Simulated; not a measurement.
# Sm2Al4Si4, r2SCAN: a self-consistent calculation at fixed positions

Program: an electronic-structure code (development build), plane waves with its own PAW datasets. The cell is a known structure type with other elements put in, at an estimated volume. It was generated, and needn't be a real material.

## Input

Lengths are in Å, energies in eV and positions fractional. Keys for the starting density, mixing and convergence are left out.

```yaml
crystal:
  lattice:
    - [0.0, 8.22258385, 0.0]
    - [4.11129192, 0.0, 0.0]
    - [2.05564596, 2.05564596, -5.18401319]
  atoms:
    - { symbol: Sm, position: [0.0, 0.0, 0.0] }
    - { symbol: Sm, position: [0.5, 0.0, 0.0] }
    - { symbol: Al, position: [0.375, 0.25, 0.5] }
    - { symbol: Al, position: [0.875, 0.25, 0.5] }
    - { symbol: Al, position: [0.125, 0.75, 0.5] }
    - { symbol: Al, position: [0.625, 0.75, 0.5] }
    - { symbol: Si, position: [0.189, 0.378, 0.244] }
    - { symbol: Si, position: [0.689, 0.378, 0.244] }
    - { symbol: Si, position: [0.311, 0.622, 0.756] }
    - { symbol: Si, position: [0.811, 0.622, 0.756] }
kpoints:
  mp_grid: { grid: [3, 5, 4], shift: [0.0, 0.5, 0.5] }
magnetization:
  spin_polarized: true
scf:
  occupations: { method: fermi_dirac }
hamiltonian:
  pseudopotentials: { kind: paw }
  xc: r2scan
basis:
  ecutwfc: 500
```

## Result

- Free energy: -21237.6103 eV per cell, -2123.7610 eV per atom (its zero depends on the PAW datasets)
- Energy extrapolated to zero smearing: -21237.5174 eV per cell
- Valence electrons: 60
- k-points at the start of the run: 30 (the crystal's symmetry wasn't imposed)
- Spin: collinear
- Total spin moment of the cell: about 0.0 μB

Electrons near each atom are the smooth valence density's integral over a sphere (radii in Å: Sm 1.40, Al 1.40, Si 1.40). The spheres may overlap, only waves up to 11 Å⁻¹ are summed, and the values aren't ionic charges. The spin moments are the program's own, from other spheres that don't overlap.

| Atom | Electrons | Spin moment, μB |
|---|---|---|
| Sm 1 | 13.83 | -5.66 |
| Sm 2 | 13.83 | 5.66 |
| Al 3 | 2.44 | 0.00 |
| Al 4 | 2.44 | 0.00 |
| Al 5 | 2.44 | 0.00 |
| Al 6 | 2.44 | 0.00 |
| Si 7 | 3.68 | 0.00 |
| Si 8 | 3.68 | 0.00 |
| Si 9 | 3.68 | 0.00 |
| Si 10 | 3.68 | 0.00 |

Long-wave Fourier components of the smooth valence density, as the integral over the cell of the density times exp(-iG·r), in electrons:

| h k l | d, Å | Re | Im |
|---|---|---|---|
| 0 0 1 | 5.184 | 18.5 | 0.00 |
| 2 0 0 | 3.822 | 16.0 | 0.00 |
| 2 0 1 | 3.822 | 16.0 | 0.00 |
| 0 1 0 | 3.822 | 16.0 | 0.00 |
| 0 1 1 | 3.822 | 16.0 | 0.00 |
| 2 1 1 | 2.907 | 19.2 | 0.00 |
| 2 -1 0 | 2.907 | 19.2 | 0.00 |
| 2 0 -1 | 2.646 | 17.4 | 0.00 |
| 2 0 2 | 2.646 | 17.4 | 0.00 |
| 0 1 2 | 2.646 | 17.3 | 0.00 |
| 0 1 -1 | 2.646 | 17.3 | 0.00 |
| 0 0 2 | 2.592 | 12.9 | 0.00 |
| 2 1 0 | 2.536 | 15.1 | 0.00 |
| 2 -1 -1 | 2.536 | 15.1 | 0.00 |

This state isn't known to be the ground state. An open f shell has many self-consistent states, and a run often ends in a higher one.
